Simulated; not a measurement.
# S8Au2Lu4, a composed functional: a self-consistent calculation at fixed positions

Program: an electronic-structure code (development build), plane waves with its own PAW datasets. The cell is a known structure type with other elements put in, at an estimated volume, with no exact symmetry. It was generated, and needn't be a real material.

## Input

Lengths are in Å, energies in eV and positions fractional. Keys for the starting density, mixing and convergence are left out.

```yaml
crystal:
  lattice:
    - [-5.5948093, -0.07069142, 4.38505701]
    - [5.49262911, 0.01592935, 4.25429872]
    - [0.00200426, 6.79985806, 4.27672246]
  atoms:
    - { symbol: S, position: [0.958912, 0.528028, 0.76825] }
    - { symbol: S, position: [0.288753, 0.742238, 0.220901] }
    - { symbol: S, position: [0.251916, 0.207781, 0.257491] }
    - { symbol: S, position: [0.480354, 0.525979, 0.753289] }
    - { symbol: Au, position: [0.014236, 0.029636, 0.985769] }
    - { symbol: Au, position: [0.721642, 0.236934, 0.479026] }
    - { symbol: Lu, position: [0.948721, 0.852387, 0.482684] }
    - { symbol: Lu, position: [0.272026, 0.381383, 0.55709] }
    - { symbol: Lu, position: [0.579337, 0.164768, 0.94353] }
    - { symbol: Lu, position: [0.160017, 0.563907, 0.027842] }
    - { symbol: S, position: [0.76346, 0.067132, 0.234899] }
    - { symbol: S, position: [0.351642, 0.031479, 0.813189] }
    - { symbol: S, position: [0.872458, 0.016774, 0.691392] }
    - { symbol: S, position: [0.737712, 0.570646, 0.301245] }
kpoints:
  mp_grid: { grid: [3, 3, 3], shift: [0.0, 0.5, 0.5] }
magnetization:
  spin_polarized: false
scf:
  occupations: { method: fermi_dirac, width: 0.0145 }
  lower_state_search: "off"
hamiltonian:
  pseudopotentials: { kind: paw }
  xc: { exchange: { rpbe: 0.3, b88: 0.7 }, correlation: vwn5 }
basis:
  ecutwfc: 420
```

## Result

- Free energy: -93324.5139 eV per cell, -6666.0367 eV per atom (its zero depends on the PAW datasets)
- Energy extrapolated to zero smearing: -93324.5083 eV per cell
- Valence electrons: 186
- k-points at the start of the run: 14
- Spin: not polarised

Electrons near each atom are the smooth valence density's integral over a sphere (radii in Å: S 1.32, Au 1.40, Lu 1.40). The spheres may overlap, only waves up to 11 Å⁻¹ are summed, and the values aren't ionic charges.

| Atom | Electrons |
|---|---|
| S 1 | 5.42 |
| S 2 | 5.43 |
| S 3 | 5.45 |
| S 4 | 5.39 |
| Au 5 | 17.93 |
| Au 6 | 17.92 |
| Lu 7 | 23.02 |
| Lu 8 | 22.66 |
| Lu 9 | 22.87 |
| Lu 10 | 22.73 |
| S 11 | 5.36 |
| S 12 | 5.62 |
| S 13 | 5.51 |
| S 14 | 5.40 |

Long-wave Fourier components of the smooth valence density, as its integral over the cell times exp(-iG·r), in electrons:

| h k l | d, Å | Re | Im |
|---|---|---|---|
| 0 0 1 | 6.826 | 0.32 | 8.33 |
| 1 0 0 | 6.201 | 23.2 | -7.96 |
| 1 0 1 | 6.105 | -4.01 | -25.9 |
| 0 1 0 | 6.042 | 6.61 | -26.8 |
| 0 1 1 | 6.040 | 21.8 | 0.08 |
| 1 -1 0 | 5.542 | 0.21 | 1.83 |
| 1 -1 -1 | 4.335 | -39.2 | -1.26 |
| 1 1 1 | 4.319 | -8.43 | -9.92 |
| 1 -1 1 | 4.271 | -37.1 | 6.93 |
| 1 0 -1 | 3.832 | -9.51 | -5.89 |
| 0 1 -1 | 3.772 | -4.83 | 0.32 |
| 0 1 2 | 3.771 | 12.7 | 7.47 |
| 1 0 2 | 3.764 | -2.96 | -13.9 |
| 1 1 0 | 3.670 | 18.1 | 68.5 |

This state isn't known to be the ground state.
